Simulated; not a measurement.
# F6PtMn, r2SCAN +U: a self-consistent calculation at fixed positions

Program: an electronic-structure code (development build), plane waves with its own PAW datasets. The cell is strained, with displaced atoms. It was generated, and needn't be a real material.

## Input

Lengths are in Å, energies in eV and positions fractional. Keys for the starting density, mixing and convergence are left out.

```yaml
crystal:
  lattice:
    - [4.968312, -0.071615, -0.044248]
    - [-2.546176, 4.305333, -0.0269]
    - [0.000112, -2.8991, 4.873876]
  atoms:
    - { symbol: F, position: [0.247146, 0.885871, 0.772221] }
    - { symbol: F, position: [0.856943, 0.110177, 0.763035] }
    - { symbol: F, position: [0.658142, 0.527965, 0.755279] }
    - { symbol: F, position: [0.769531, 0.107416, 0.247182] }
    - { symbol: F, position: [0.115774, 0.886312, 0.232627] }
    - { symbol: F, position: [0.377313, 0.514499, 0.264809] }
    - { symbol: Pt, position: [0.986631, 0.008232, 0.008059] }
    - { symbol: Mn, position: [0.485521, 0.988594, 0.489797] }
kpoints:
  mp_grid: { grid: [5, 5, 4], shift: [0.0, 0.0, 0.5] }
magnetization:
  spin_polarized: true
scf:
  occupations: { method: fermi_dirac, width: 0.1089 }
hamiltonian:
  pseudopotentials: { kind: paw }
  xc: r2scan
  hubbard:
    projectors: all-electron-ortho-atomic
    sites: [{ species: Mn, l: d, u_eff: 2.73 }]
basis:
  ecutwfc: 500
```

## Result

- Free energy: -21297.1733 eV per cell, -2662.1467 eV per atom (its zero depends on the PAW datasets)
- Energy extrapolated to zero smearing: -21297.1733 eV per cell
- Valence electrons: 75
- k-points at the start of the run: 50
- Spin: collinear
- Total spin moment of the cell: about 5.0 μB

Electrons near each atom are the smooth valence density's integral over a sphere (radii in Å: F 0.96, Pt 1.40, Mn 1.40). The spheres may overlap, only waves up to 11 Å⁻¹ are summed, and the values aren't ionic charges. The spin moments are the program's own, from other spheres that don't overlap.

| Atom | Electrons | Spin moment, μB |
|---|---|---|
| F 1 | 6.76 | 0.02 |
| F 2 | 6.81 | 0.02 |
| F 3 | 6.84 | 0.02 |
| F 4 | 6.88 | 0.02 |
| F 5 | 6.82 | 0.02 |
| F 6 | 6.81 | 0.04 |
| Pt 7 | 18.14 | 0.08 |
| Mn 8 | 14.51 | 3.95 |

Eigenvalues of the Hubbard occupation matrices (spin up; spin down):

- Mn 8 3d: 0.95 0.97 1.00 1.00 1.00; 0.03 0.03 0.03 0.07 0.08

Long-wave Fourier components of the smooth valence density, as its integral over the cell times exp(-iG·r), in electrons:

| h k l | d, Å | Re | Im |
|---|---|---|---|
| 0 0 1 | 4.840 | 3.58 | -1.49 |
| 1 -1 0 | 4.170 | 2.90 | 2.32 |
| 0 1 -1 | 4.120 | 3.74 | 0.51 |
| 1 0 0 | 4.040 | 2.75 | 1.52 |
| 1 -1 1 | 3.723 | 29.5 | -0.67 |
| 1 0 -1 | 3.704 | 30.5 | 2.05 |
| 0 1 0 | 3.643 | 29.8 | 2.07 |
| 0 1 -2 | 2.796 | 14.2 | -0.98 |
| 1 -1 -1 | 2.792 | 13.1 | 1.47 |
| 1 0 1 | 2.721 | 15.1 | 1.36 |
| 1 -2 1 | 2.500 | 4.53 | -0.21 |
| 2 -1 0 | 2.483 | 4.31 | 2.75 |
| 1 1 -1 | 2.438 | 5.43 | 3.01 |
| 1 0 -2 | 2.426 | -2.26 | 1.55 |

This state isn't known to be the ground state.
